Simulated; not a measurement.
# Li2N2O6, a composed functional: a self-consistent calculation at fixed positions

Program: an electronic-structure code (development build), plane waves with its own PAW datasets. The cell matches entry 1011340 of the Crystallography Open Database, at 1.002 times its volume per atom.

## Input

Lengths are in Å, energies in eV and positions fractional. Keys for the starting density, mixing and convergence are left out.

```yaml
crystal:
  lattice:
    - [1.903877, -4.271169, 0.0]
    - [0.0, 2.55991, -3.913377]
    - [5.742916, 0.0, 0.0]
  atoms:
    - { symbol: Li, position: [0.0, 0.0, 0.0] }
    - { symbol: Li, position: [0.0, 0.5, 0.5] }
    - { symbol: "N", position: [0.5, 0.75, 0.75] }
    - { symbol: "N", position: [0.5, 0.25, 0.25] }
    - { symbol: O, position: [0.986, 0.75, 0.75] }
    - { symbol: O, position: [0.5, 0.236, 0.75] }
    - { symbol: O, position: [0.014, 0.264, 0.75] }
    - { symbol: O, position: [0.014, 0.25, 0.25] }
    - { symbol: O, position: [0.5, 0.764, 0.25] }
    - { symbol: O, position: [0.986, 0.736, 0.25] }
kpoints:
  mp_grid: { grid: [5, 5, 4], shift: [0.5, 0.0, 0.0] }
magnetization:
  spin_polarized: false
scf:
  occupations: { method: methfessel_paxton, width: 0.0585 }
  lower_state_search: "off"
hamiltonian:
  pseudopotentials: { kind: paw }
  xc: { exchange: b88, correlation: pbe }
basis:
  ecutwfc: 420
```

## Result

- Free energy: -4559.5502 eV per cell, -455.9550 eV per atom (its zero depends on the PAW datasets)
- Energy extrapolated to zero smearing: -4559.5509 eV per cell
- Valence electrons: 52
- k-points at the start of the run: 33
- Spin: not polarised

Electrons near each atom are the smooth valence density's integral over a sphere (radii in Å: Li 1.40, N 1.02, O 0.95). The spheres may overlap, only waves up to 11 Å⁻¹ are summed, and the values aren't ionic charges.

| Atom | Electrons |
|---|---|
| Li 1 | 5.34 |
| Li 2 | 5.34 |
| N 3 | 3.93 |
| N 4 | 3.93 |
| O 5 | 5.23 |
| O 6 | 5.24 |
| O 7 | 5.23 |
| O 8 | 5.23 |
| O 9 | 5.24 |
| O 10 | 5.23 |

Long-wave Fourier components of the smooth valence density, as its integral over the cell times exp(-iG·r), in electrons:

| h k l | d, Å | Re | Im |
|---|---|---|---|
| 0 1 1 | 3.574 | 6.67 | 0.00 |
| 1 0 0 | 3.574 | 6.64 | 0.00 |
| 1 -1 1 | 3.574 | 6.67 | 0.00 |
| 0 1 -1 | 2.772 | 1.41 | 0.00 |
| 1 -1 -1 | 2.772 | 1.41 | 0.00 |
| 1 0 2 | 2.772 | 1.42 | 0.00 |
| 0 0 2 | 2.534 | -23.5 | 0.00 |
| 1 1 1 | 2.338 | 0.91 | 0.00 |
| 1 -2 0 | 2.338 | 0.88 | 0.00 |
| 2 -1 1 | 2.338 | 0.91 | 0.00 |
| 1 -2 -1 | 2.123 | -2.22 | 0.00 |
| 1 1 0 | 2.123 | -2.22 | 0.00 |
| 1 1 2 | 2.123 | 2.22 | 0.00 |
| 1 -2 1 | 2.123 | 2.22 | 0.00 |

This state isn't known to be the ground state.
